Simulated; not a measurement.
# LaCu2Si2, PBE: a self-consistent calculation at fixed positions

Program: an electronic-structure code (development build), plane waves with its own PAW datasets. The cell is a crystal's, with a point defect. It was generated, and needn't be a real material.

## Input

Lengths are in Å, energies in eV and positions fractional. Keys for the starting density, mixing and convergence are left out.

```yaml
crystal:
  lattice:
    - [4.261324, -0.054991, -0.010532]
    - [-2.178286, 3.782152, -0.017922]
    - [-0.020136, -0.051191, 8.363751]
  atoms:
    - { symbol: La, position: [0.040849, 0.946399, 0.985575] }
    - { symbol: Cu, position: [0.330276, 0.645519, 0.270873] }
    - { symbol: Cu, position: [0.698465, 0.326219, 0.758203] }
    - { symbol: Si, position: [0.315801, 0.689379, 0.773667] }
    - { symbol: Si, position: [0.652942, 0.36554, 0.232191] }
kpoints:
  mp_grid: { grid: [5, 5, 2], shift: [0.5, 0.0, 0.0] }
magnetization:
  spin_polarized: false
scf:
  occupations: { method: cold, width: 0.057 }
  lower_state_search: "off"
hamiltonian:
  pseudopotentials: { kind: paw }
  xc: pbe
basis:
  ecutwfc: 420
```

## Result

- Free energy: -20770.4608 eV per cell, -4154.0922 eV per atom (its zero depends on the PAW datasets)
- Energy extrapolated to zero smearing: -20770.4594 eV per cell
- Valence electrons: 57
- k-points at the start of the run: 26
- Spin: not polarised

Electrons near each atom are the smooth valence density's integral over a sphere (radii in Å: La 1.40, Cu 1.40, Si 1.40). The spheres may overlap, only waves up to 11 Å⁻¹ are summed, and the values aren't ionic charges.

| Atom | Electrons |
|---|---|
| La 1 | 8.29 |
| Cu 2 | 18.40 |
| Cu 3 | 18.56 |
| Si 4 | 3.29 |
| Si 5 | 3.14 |

Long-wave Fourier components of the smooth valence density, as its integral over the cell times exp(-iG·r), in electrons:

| h k l | d, Å | Re | Im |
|---|---|---|---|
| 0 0 1 | 8.363 | 8.82 | 0.99 |
| 0 0 2 | 4.182 | -30.0 | 7.24 |
| 0 1 0 | 3.753 | -13.5 | 0.66 |
| 1 -1 0 | 3.747 | -14.3 | -0.49 |
| 1 0 0 | 3.665 | -8.93 | -0.41 |
| 0 1 -1 | 3.440 | -17.9 | -3.68 |
| 1 -1 1 | 3.421 | 26.8 | -10.1 |
| 1 -1 -1 | 3.417 | -18.9 | -0.14 |
| 0 1 1 | 3.409 | 28.2 | 2.50 |
| 1 0 -1 | 3.370 | 30.2 | -1.96 |
| 1 0 1 | 3.344 | -20.2 | 4.35 |
| 0 1 -2 | 2.811 | 21.1 | 4.86 |
| 1 -1 2 | 2.793 | 16.4 | -6.25 |
| 1 -1 -2 | 2.788 | 21.0 | -1.94 |

This state isn't known to be the ground state.
